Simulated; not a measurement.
# N2SbTh2, a composed functional: a self-consistent calculation at fixed positions

Program: an electronic-structure code (development build), plane waves with its own PAW datasets. The cell is strained, with displaced atoms. It was generated, and needn't be a real material.

## Input

Lengths are in Å, energies in eV and positions fractional. Keys for the starting density, mixing and convergence are left out.

```yaml
crystal:
  lattice:
    - [0.051945, 4.100852, 0.004972]
    - [4.021756, 0.051945, -0.022089]
    - [2.073865, 2.068066, -6.783838]
  atoms:
    - { symbol: "N", position: [0.272553, 0.713373, 0.471075] }
    - { symbol: "N", position: [0.726012, 0.281874, 0.5123] }
    - { symbol: Sb, position: [0.0256, 0.003546, 0.979996] }
    - { symbol: Th, position: [0.362022, 0.340252, 0.312338] }
    - { symbol: Th, position: [0.632002, 0.722357, 0.708423] }
kpoints:
  mp_grid: { grid: [5, 5, 3], shift: [0.0, 0.0, 0.0] }
magnetization:
  spin_polarized: false
scf:
  occupations: { method: fermi_dirac }
  lower_state_search: "off"
hamiltonian:
  pseudopotentials: { kind: paw }
  xc: { exchange: r2scan, correlation: pbe }
basis:
  ecutwfc: 500
```

## Result

- Free energy: -33760.2130 eV per cell, -6752.0426 eV per atom (its zero depends on the PAW datasets)
- Energy extrapolated to zero smearing: -33760.1643 eV per cell
- Valence electrons: 49
- k-points at the start of the run: 38
- Spin: not polarised

Electrons near each atom are the smooth valence density's integral over a sphere (radii in Å: N 1.02, Sb 1.40, Th 1.40). The spheres may overlap, only waves up to 11 Å⁻¹ are summed, and the values aren't ionic charges.

| Atom | Electrons |
|---|---|
| N 1 | 4.95 |
| N 2 | 4.92 |
| Sb 3 | 13.19 |
| Th 4 | 8.70 |
| Th 5 | 8.54 |

Long-wave Fourier components of the smooth valence density, as its integral over the cell times exp(-iG·r), in electrons:

| h k l | d, Å | Re | Im |
|---|---|---|---|
| 0 0 1 | 6.775 | -2.25 | 1.54 |
| 1 0 0 | 3.927 | 1.69 | -1.93 |
| 1 0 1 | 3.921 | 5.13 | -0.07 |
| 0 1 1 | 3.866 | 5.00 | 3.65 |
| 0 1 0 | 3.843 | 4.97 | 0.55 |
| 0 0 2 | 3.388 | 9.42 | 4.25 |
| 1 0 -1 | 3.040 | 17.9 | -2.06 |
| 1 0 2 | 3.032 | 17.4 | 0.06 |
| 0 1 2 | 3.020 | 11.7 | -0.49 |
| 0 1 -1 | 2.987 | 16.9 | -2.33 |
| 1 1 1 | 2.908 | 8.79 | -2.72 |
| 1 -1 0 | 2.834 | 8.24 | 0.27 |
| 1 1 2 | 2.678 | 12.9 | 1.64 |
| 1 1 0 | 2.666 | 11.5 | -0.77 |

This state isn't known to be the ground state.
